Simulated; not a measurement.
# Pt2Ce2, r2SCAN +U with spin-orbit coupling: a self-consistent calculation at fixed positions

Program: an electronic-structure code (development build), plane waves with its own PAW datasets. The cell is strained, with displaced atoms. It was generated, and needn't be a real material.

## Input

Lengths are in Å, energies in eV and positions fractional. Keys for the starting density, mixing and convergence are left out.

```yaml
crystal:
  lattice:
    - [3.775843, -0.030042, 0.068775]
    - [1.929863, -5.401372, 0.006275]
    - [-0.079966, -0.023412, -4.439336]
  atoms:
    - { symbol: Pt, position: [0.452471, 0.157695, 0.719945] }
    - { symbol: Pt, position: [0.577912, 0.823164, 0.280521] }
    - { symbol: Ce, position: [0.123519, 0.729974, 0.731158] }
    - { symbol: Ce, position: [0.823433, 0.269642, 0.235034] }
kpoints:
  mp_grid: { grid: [5, 4, 4], shift: [0.5, 0.5, 0.0] }
magnetization:
  noncollinear: true
  spin_orbit: true
scf:
  occupations: { method: fermi_dirac }
hamiltonian:
  pseudopotentials: { kind: paw_fr }
  xc: r2scan
  hubbard:
    projectors: all-electron-ortho-atomic
    sites: [{ species: Pt, l: d, u_eff: 3.48 }]
basis:
  ecutwfc: 500
```

## Result

- Free energy: -38174.8625 eV per cell, -9543.7156 eV per atom (its zero depends on the PAW datasets)
- Energy extrapolated to zero smearing: -38174.6833 eV per cell
- Valence electrons: 60
- k-points at the start of the run: 40
- Spin: spinor wavefunctions, with every site's spin moment under 0.01 μB

Electrons near each atom are the smooth valence density's integral over a sphere (radii in Å: Pt 1.40, Ce 1.40). The spheres may overlap, only waves up to 11 Å⁻¹ are summed, and the values aren't ionic charges.

| Atom | Electrons |
|---|---|
| Pt 1 | 17.30 |
| Pt 2 | 17.29 |
| Ce 3 | 9.41 |
| Ce 4 | 9.38 |

Eigenvalues of the Hubbard occupation matrices (spin and orbital together):

- Pt 1 5d: 0.87 0.87 0.88 0.88 0.90 0.90 0.93 0.93 0.93 0.93
- Pt 2 5d: 0.87 0.87 0.88 0.88 0.90 0.90 0.93 0.93 0.94 0.94

Long-wave Fourier components of the smooth valence density, as its integral over the cell times exp(-iG·r), in electrons:

| h k l | d, Å | Re | Im |
|---|---|---|---|
| 0 1 0 | 5.386 | 13.1 | 0.92 |
| 0 0 1 | 4.437 | -5.60 | -0.01 |
| 1 1 0 | 3.579 | -11.5 | 2.17 |
| 1 0 0 | 3.544 | -16.4 | 3.38 |
| 0 1 1 | 3.443 | 7.64 | -0.10 |
| 0 1 -1 | 3.406 | -12.2 | -2.60 |
| 1 1 -1 | 2.829 | 21.0 | -0.19 |
| 1 0 -1 | 2.821 | -10.8 | 0.00 |
| 1 1 1 | 2.745 | -14.2 | -1.09 |
| 1 0 1 | 2.719 | 16.7 | 0.55 |
| 0 2 0 | 2.693 | -17.2 | -1.23 |
| 1 2 0 | 2.622 | -2.58 | -0.84 |
| 1 -1 0 | 2.581 | -8.05 | -0.62 |
| 0 2 1 | 2.313 | 16.3 | 1.91 |

A later search on this cell and these settings reached a lower state, so the state above isn't the ground state. An open f shell has many self-consistent states, and a run often ends in a higher one.
